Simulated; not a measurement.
# Nb6Pt2, PBE: a self-consistent calculation at fixed positions

Program: an electronic-structure code (development build), plane waves with its own PAW datasets. The cell is a crystal's, with a point defect. It was generated, and needn't be a real material.

## Input

Lengths are in Å, energies in eV and positions fractional. Keys for the starting density, mixing and convergence are left out.

```yaml
crystal:
  lattice:
    - [5.295438, 0.024602, -0.054739]
    - [0.024602, 5.434625, -0.014921]
    - [-0.054739, -0.014921, 5.176401]
  atoms:
    - { symbol: Nb, position: [0.254873, 0.002337, 0.518059] }
    - { symbol: Nb, position: [0.493475, 0.753753, 0.000411] }
    - { symbol: Pt, position: [0.751348, 0.999471, 0.512015] }
    - { symbol: Nb, position: [0.496797, 0.241475, 0.007772] }
    - { symbol: Nb, position: [0.996624, 0.493037, 0.738459] }
    - { symbol: Nb, position: [0.995935, 0.505457, 0.259533] }
    - { symbol: Pt, position: [0.992235, 0.988894, 0.980415] }
    - { symbol: Nb, position: [0.495305, 0.504572, 0.505861] }
kpoints:
  mp_grid: { grid: [4, 4, 4], shift: [0.0, 0.0, 0.5] }
magnetization:
  spin_polarized: false
scf:
  occupations: { method: fermi_dirac }
  lower_state_search: "off"
hamiltonian:
  pseudopotentials: { kind: paw }
  xc: pbe
basis:
  ecutwfc: 420
```

## Result

- Free energy: -52361.5356 eV per cell, -6545.1919 eV per atom (its zero depends on the PAW datasets)
- Energy extrapolated to zero smearing: -52361.4215 eV per cell
- Valence electrons: 114
- k-points at the start of the run: 32
- Spin: not polarised

Electrons near each atom are the smooth valence density's integral over a sphere (radii in Å: Nb 1.40, Pt 1.40). The spheres may overlap, only waves up to 11 Å⁻¹ are summed, and the values aren't ionic charges.

| Atom | Electrons |
|---|---|
| Nb 1 | 11.27 |
| Nb 2 | 11.34 |
| Pt 3 | 16.97 |
| Nb 4 | 11.32 |
| Nb 5 | 11.44 |
| Nb 6 | 11.40 |
| Pt 7 | 16.98 |
| Nb 8 | 11.41 |

Long-wave Fourier components of the smooth valence density, as the integral over the cell of the density times exp(-iG·r), in electrons:

| h k l | d, Å | Re | Im |
|---|---|---|---|
| 0 1 0 | 5.434 | 10.4 | 1.18 |
| 1 0 0 | 5.294 | 4.62 | 5.08 |
| 0 0 1 | 5.176 | -1.34 | 3.98 |
| 1 1 0 | 3.810 | 3.66 | 5.65 |
| 1 -1 0 | 3.775 | 3.71 | 4.47 |
| 0 1 -1 | 3.758 | 1.63 | -2.41 |
| 1 0 -1 | 3.740 | 3.49 | -5.89 |
| 0 1 1 | 3.738 | 1.93 | 3.93 |
| 1 0 1 | 3.663 | 3.37 | -2.54 |
| 1 1 -1 | 3.096 | 4.17 | -4.54 |
| 1 -1 -1 | 3.066 | 5.22 | -6.42 |
| 1 1 1 | 3.041 | 5.40 | -1.31 |
| 1 -1 1 | 3.034 | 3.40 | -3.20 |
| 0 2 0 | 2.717 | 31.7 | 0.66 |

This state isn't known to be the ground state.
